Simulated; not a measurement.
# Sr2Zn2Si2S8, PBE: a self-consistent calculation at fixed positions

Program: an electronic-structure code (development build), plane waves with its own PAW datasets. The cell is a known structure type with other elements put in, then strained and with its atoms displaced. It was generated, and needn't be a real material.

## Input

Lengths are in Å, energies in eV and positions fractional. Keys for the starting density, mixing and convergence are left out.

```yaml
crystal:
  lattice:
    - [-10.094228, -0.039628, 0.026105]
    - [-0.027655, -4.976131, 3.203806]
    - [0.011483, 4.95404, 3.168588]
  atoms:
    - { symbol: Sr, position: [0.017137, 0.964604, 0.959507] }
    - { symbol: Sr, position: [0.518141, 0.023448, 0.98729] }
    - { symbol: Zn, position: [0.265662, 0.692419, 0.29126] }
    - { symbol: Zn, position: [0.734863, 0.266575, 0.617651] }
    - { symbol: Si, position: [0.25035, 0.251679, 0.656131] }
    - { symbol: Si, position: [0.746006, 0.679576, 0.230534] }
    - { symbol: S, position: [0.589714, 0.889486, 0.479376] }
    - { symbol: S, position: [0.416516, 0.502276, 0.905204] }
    - { symbol: S, position: [0.921669, 0.861802, 0.456782] }
    - { symbol: S, position: [0.059121, 0.411004, 0.888739] }
    - { symbol: S, position: [0.233953, 0.916587, 0.769134] }
    - { symbol: S, position: [0.746004, 0.748983, 0.944508] }
    - { symbol: S, position: [0.248567, 0.19379, 0.343378] }
    - { symbol: S, position: [0.748045, 0.288728, 0.194118] }
kpoints:
  mp_grid: { grid: [2, 4, 4], shift: [0.0, 0.0, 0.0] }
magnetization:
  spin_polarized: false
scf:
  occupations: { method: fermi_dirac }
  lower_state_search: "off"
hamiltonian:
  pseudopotentials: { kind: paw }
  xc: pbe
basis:
  ecutwfc: 420
```

## Result

- Free energy: -22223.9806 eV per cell, -1587.4272 eV per atom (its zero depends on the PAW datasets)
- Energy extrapolated to zero smearing: -22223.9797 eV per cell
- Valence electrons: 100
- k-points at the start of the run: 20
- Spin: not polarised

Electrons near each atom are the smooth valence density's integral over a sphere (radii in Å: Sr 1.40, Zn 1.40, Si 1.40, S 1.32). The spheres may overlap, only waves up to 11 Å⁻¹ are summed, and the values aren't ionic charges.

| Atom | Electrons |
|---|---|
| Sr 1 | 8.18 |
| Sr 2 | 8.08 |
| Zn 3 | 10.80 |
| Zn 4 | 10.86 |
| Si 5 | 4.32 |
| Si 6 | 4.27 |
| S 7 | 5.43 |
| S 8 | 5.28 |
| S 9 | 5.33 |
| S 10 | 5.29 |
| S 11 | 5.44 |
| S 12 | 5.66 |
| S 13 | 5.78 |
| S 14 | 5.39 |

Long-wave Fourier components of the smooth valence density, as its integral over the cell times exp(-iG·r), in electrons:

| h k l | d, Å | Re | Im |
|---|---|---|---|
| 1 0 0 | 10.094 | -1.21 | 0.91 |
| 0 1 0 | 5.380 | 11.2 | 2.02 |
| 0 0 1 | 5.346 | 5.31 | 0.85 |
| 2 0 0 | 5.047 | -18.8 | -4.00 |
| 0 1 -1 | 4.965 | -9.74 | 1.01 |
| 1 1 0 | 4.765 | 10.1 | 2.96 |
| 1 -1 0 | 4.731 | -8.58 | 1.02 |
| 1 0 1 | 4.724 | -5.08 | -1.20 |
| 1 0 -1 | 4.724 | 6.25 | -5.04 |
| 1 1 -1 | 4.469 | -8.68 | 0.55 |
| 1 -1 1 | 4.441 | 10.2 | 2.56 |
| 2 1 0 | 3.697 | 6.43 | -1.31 |
| 2 0 1 | 3.670 | 21.9 | 7.32 |
| 2 0 -1 | 3.670 | 13.7 | -9.23 |

This state isn't known to be the ground state.
